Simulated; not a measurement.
# O6Si4, r2SCAN: a self-consistent calculation at fixed positions

Program: an electronic-structure code (development build), plane waves with its own PAW datasets. The cell is a known structure type with other elements put in, at an estimated volume. It was generated, and needn't be a real material.

## Input

Lengths are in Å, energies in eV and positions fractional. Keys for the starting density, mixing and convergence are left out.

```yaml
crystal:
  lattice:
    - [2.615262, 4.423778, 0.0]
    - [2.615262, -4.423778, 0.0]
    - [0.0, 0.0, -4.681733]
  atoms:
    - { symbol: O, position: [0.2475, 0.2475, 0.5] }
    - { symbol: O, position: [0.7525, 0.7525, 0.0] }
    - { symbol: O, position: [0.6609, 0.0787, 0.4198] }
    - { symbol: O, position: [0.3391, 0.9213, 0.9198] }
    - { symbol: O, position: [0.9213, 0.3391, 0.9198] }
    - { symbol: O, position: [0.0787, 0.6609, 0.4198] }
    - { symbol: Si, position: [0.3252, 0.996, 0.5665] }
    - { symbol: Si, position: [0.6748, 0.004, 0.0665] }
    - { symbol: Si, position: [0.004, 0.6748, 0.0665] }
    - { symbol: Si, position: [0.996, 0.3252, 0.5665] }
kpoints:
  mp_grid: { grid: [4, 4, 4], shift: [0.0, 0.0, 0.5] }
magnetization:
  spin_polarized: false
scf:
  occupations: { method: cold, width: 0.0577 }
  lower_state_search: "off"
hamiltonian:
  pseudopotentials: { kind: paw }
  xc: r2scan
basis:
  ecutwfc: 500
```

## Result

- Free energy: -5962.1803 eV per cell, -596.2180 eV per atom (its zero depends on the PAW datasets)
- Energy extrapolated to zero smearing: -5962.1791 eV per cell
- Valence electrons: 52
- k-points at the start of the run: 14
- Spin: not polarised

Electrons near each atom are the smooth valence density's integral over a sphere (radii in Å: O 0.95, Si 1.40). The spheres may overlap, only waves up to 11 Å⁻¹ are summed, and the values aren't ionic charges.

| Atom | Electrons |
|---|---|
| O 1 | 6.08 |
| O 2 | 6.08 |
| O 3 | 6.05 |
| O 4 | 6.05 |
| O 5 | 6.05 |
| O 6 | 6.05 |
| Si 7 | 6.72 |
| Si 8 | 6.72 |
| Si 9 | 6.72 |
| Si 10 | 6.72 |

Long-wave Fourier components of the smooth valence density, as its integral over the cell times exp(-iG·r), in electrons:

| h k l | d, Å | Re | Im |
|---|---|---|---|
| 0 1 0 | 4.503 | 6.09 | 0.00 |
| 1 0 0 | 4.503 | 6.09 | 0.00 |
| 1 -1 0 | 4.424 | -11.4 | 0.00 |
| 0 1 1 | 3.245 | 2.43 | 8.17 |
| 0 1 -1 | 3.245 | -2.43 | 8.17 |
| 1 0 1 | 3.245 | 2.43 | 8.17 |
| 1 0 -1 | 3.245 | -2.43 | 8.17 |
| 1 1 0 | 2.615 | -10.3 | 0.00 |
| 1 -2 0 | 2.569 | -8.77 | 0.00 |
| 2 -1 0 | 2.569 | -8.77 | 0.00 |
| 0 0 2 | 2.341 | 16.1 | 11.3 |
| 1 1 1 | 2.283 | 7.33 | -11.4 |
| 1 1 -1 | 2.283 | -7.33 | -11.4 |
| 1 -2 1 | 2.252 | 3.85 | -12.7 |

This state isn't known to be the ground state.
